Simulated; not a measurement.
# NiO2H, PBE: a self-consistent calculation at fixed positions

Program: an electronic-structure code (development build), plane waves with its own PAW datasets. The cell is a known structure type with other elements put in, at an estimated volume. It was generated, and needn't be a real material.

## Input

Lengths are in Å, energies in eV and positions fractional. Keys for the starting density, mixing and convergence are left out.

```yaml
crystal:
  lattice:
    - [2.88639786, 0.0, 0.0]
    - [-1.44319893, 2.4996971, 0.0]
    - [-1.44319893, 0.83323237, 4.50186055]
  atoms:
    - { symbol: Ni, position: [0.0, 0.0, 0.0] }
    - { symbol: O, position: [0.4051, 0.5949, 0.2153] }
    - { symbol: O, position: [0.5949, 0.4051, 0.7847] }
    - { symbol: H, position: [0.5, 0.5, 0.5] }
kpoints:
  mp_grid: { grid: [7, 7, 4], shift: [0.5, 0.5, 0.0] }
magnetization:
  spin_polarized: false
scf:
  occupations: { method: fermi_dirac }
  lower_state_search: "off"
hamiltonian:
  pseudopotentials: { kind: paw }
  xc: pbe
basis:
  ecutwfc: 420
```

## Result

- Free energy: -6988.6470 eV per cell, -1747.1617 eV per atom (its zero depends on the PAW datasets)
- Energy extrapolated to zero smearing: -6988.6005 eV per cell
- Valence electrons: 31
- k-points at the start of the run: 60
- Spin: not polarised

Electrons near each atom are the smooth valence density's integral over a sphere (radii in Å: Ni 1.38, O 0.95, H 0.66). The spheres may overlap, only waves up to 11 Å⁻¹ are summed, and the values aren't ionic charges.

| Atom | Electrons |
|---|---|
| Ni 1 | 18.62 |
| O 2 | 5.70 |
| O 3 | 5.70 |
| H 4 | 0.70 |

Long-wave Fourier components of the smooth valence density, as its integral over the cell times exp(-iG·r), in electrons:

| h k l | d, Å | Re | Im |
|---|---|---|---|
| 0 0 1 | 4.502 | 17.1 | 0.00 |
| 0 1 0 | 2.458 | 5.41 | 0.00 |
| 1 0 0 | 2.458 | 5.41 | 0.00 |
| 1 -1 -1 | 2.458 | 5.42 | 0.00 |
| 1 -1 0 | 2.344 | 14.8 | 0.00 |
| 0 1 1 | 2.344 | 14.8 | 0.00 |
| 1 0 -1 | 2.344 | 14.8 | 0.00 |
| 0 0 2 | 2.251 | 5.48 | 0.00 |
| 0 1 -1 | 2.009 | 6.43 | 0.00 |
| 1 0 1 | 2.009 | 6.43 | 0.00 |
| 1 -1 -2 | 2.009 | 6.43 | 0.00 |
| 0 1 2 | 1.835 | 14.6 | 0.00 |
| 1 0 -2 | 1.835 | 14.6 | 0.00 |
| 1 -1 1 | 1.835 | 14.6 | 0.00 |

This state isn't known to be the ground state.
